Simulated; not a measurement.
# ThCl6Cs2, r2SCAN: a self-consistent calculation at fixed positions

Program: an electronic-structure code (development build), plane waves with its own PAW datasets. The cell is strained, with displaced atoms. It was generated, and needn't be a real material.

## Input

Lengths are in Å, energies in eV and positions fractional. Keys for the starting density, mixing and convergence are left out.

```yaml
crystal:
  lattice:
    - [7.604886, 0.008386, 0.042022]
    - [-3.795181, 6.642519, 0.034915]
    - [0.033324, 0.051211, 5.963473]
  atoms:
    - { symbol: Th, position: [0.99026, 0.990663, 0.988261] }
    - { symbol: Cl, position: [0.169839, 0.824247, 0.266304] }
    - { symbol: Cl, position: [0.204842, 0.376814, 0.274499] }
    - { symbol: Cl, position: [0.649724, 0.836553, 0.257105] }
    - { symbol: Cl, position: [0.803876, 0.192656, 0.740214] }
    - { symbol: Cl, position: [0.354809, 0.175527, 0.755706] }
    - { symbol: Cl, position: [0.818719, 0.644365, 0.731995] }
    - { symbol: Cs, position: [0.339227, 0.664247, 0.7669] }
    - { symbol: Cs, position: [0.660707, 0.339768, 0.244346] }
kpoints:
  mp_grid: { grid: [3, 3, 3], shift: [0.5, 0.5, 0.5] }
magnetization:
  spin_polarized: false
scf:
  occupations: { method: fermi_dirac }
  lower_state_search: "off"
hamiltonian:
  pseudopotentials: { kind: paw }
  xc: r2scan
basis:
  ecutwfc: 500
```

## Result

- Free energy: -31138.8932 eV per cell, -3459.8770 eV per atom (its zero depends on the PAW datasets)
- Energy extrapolated to zero smearing: -31138.8932 eV per cell
- Valence electrons: 72
- k-points at the start of the run: 14
- Spin: not polarised

Electrons near each atom are the smooth valence density's integral over a sphere (radii in Å: Th 1.40, Cl 1.28, Cs 1.40). The spheres may overlap, only waves up to 11 Å⁻¹ are summed, and the values aren't ionic charges.

| Atom | Electrons |
|---|---|
| Th 1 | 8.30 |
| Cl 2 | 6.21 |
| Cl 3 | 6.19 |
| Cl 4 | 6.22 |
| Cl 5 | 6.20 |
| Cl 6 | 6.22 |
| Cl 7 | 6.22 |
| Cs 8 | 6.68 |
| Cs 9 | 6.68 |

Long-wave Fourier components of the smooth valence density, as its integral over the cell times exp(-iG·r), in electrons:

| h k l | d, Å | Re | Im |
|---|---|---|---|
| 0 1 0 | 6.646 | 4.37 | 0.60 |
| 1 0 0 | 6.606 | 3.51 | 0.69 |
| 1 -1 0 | 6.595 | 5.34 | -1.05 |
| 0 0 1 | 5.963 | 6.65 | 0.57 |
| 0 1 1 | 4.476 | 8.71 | 0.62 |
| 1 0 1 | 4.467 | 3.25 | 0.48 |
| 1 -1 1 | 4.426 | 7.71 | -0.57 |
| 1 -1 -1 | 4.420 | 4.35 | 0.52 |
| 0 1 -1 | 4.401 | 4.59 | -0.02 |
| 1 0 -1 | 4.387 | 7.23 | -0.15 |
| 1 1 0 | 3.832 | 5.76 | 2.59 |
| 1 -2 0 | 3.825 | 5.78 | -1.79 |
| 2 -1 0 | 3.802 | 5.62 | -2.32 |
| 0 2 0 | 3.323 | -9.34 | 1.68 |

This state isn't known to be the ground state.
